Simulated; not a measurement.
# Tl3Yb, r2SCAN: a self-consistent calculation at fixed positions

Program: an electronic-structure code (development build), plane waves with its own PAW datasets. The cell is a known structure type with other elements put in, at an estimated volume. It was generated, and needn't be a real material.

## Input

Lengths are in Å, energies in eV and positions fractional. Keys for the starting density, mixing and convergence are left out.

```yaml
crystal:
  lattice:
    - [4.657568, 0.0, 0.0]
    - [0.0, 4.657568, 0.0]
    - [0.0, 0.0, 4.657568]
  atoms:
    - { symbol: Tl, position: [0.0, 0.5, 0.5] }
    - { symbol: Tl, position: [0.5, 0.0, 0.5] }
    - { symbol: Tl, position: [0.5, 0.5, 0.0] }
    - { symbol: Yb, position: [0.0, 0.0, 0.0] }
kpoints:
  mp_grid: { grid: [4, 4, 4], shift: [0.5, 0.5, 0.5] }
magnetization:
  spin_polarized: false
scf:
  occupations: { method: fermi_dirac, width: 0.0819 }
  lower_state_search: standard
hamiltonian:
  pseudopotentials: { kind: paw }
  xc: r2scan
basis:
  ecutwfc: 500
```

## Result

- Free energy: -48182.5330 eV per cell, -12045.6333 eV per atom (its zero depends on the PAW datasets)
- Energy extrapolated to zero smearing: -48182.4885 eV per cell
- Valence electrons: 63
- k-points at the start of the run: 4
- Spin: not polarised

Electrons near each atom are the smooth valence density's integral over a sphere (radii in Å: Tl 1.40, Yb 1.40). The spheres may overlap, only waves up to 11 Å⁻¹ are summed, and the values aren't ionic charges.

| Atom | Electrons |
|---|---|
| Tl 1 | 11.36 |
| Tl 2 | 11.36 |
| Tl 3 | 11.36 |
| Yb 4 | 22.03 |

Long-wave Fourier components of the smooth valence density, as its integral over the cell times exp(-iG·r), in electrons:

| h k l | d, Å | Re | Im |
|---|---|---|---|
| 0 0 1 | 4.658 | 10.2 | 0.00 |
| 0 1 0 | 4.658 | 10.2 | 0.00 |
| 1 0 0 | 4.658 | 10.2 | 0.00 |
| 0 1 1 | 3.293 | 9.61 | 0.00 |
| 0 1 -1 | 3.293 | 9.61 | 0.00 |
| 1 0 1 | 3.293 | 9.61 | 0.00 |
| 1 0 -1 | 3.293 | 9.61 | 0.00 |
| 1 1 0 | 3.293 | 9.61 | 0.00 |
| 1 -1 0 | 3.293 | 9.61 | 0.00 |
| 1 1 1 | 2.689 | 33.5 | 0.00 |
| 1 1 -1 | 2.689 | 33.5 | 0.00 |
| 1 -1 1 | 2.689 | 33.5 | 0.00 |
| 1 -1 -1 | 2.689 | 33.5 | 0.00 |
| 0 0 2 | 2.329 | 28.7 | 0.00 |

This state isn't known to be the ground state.
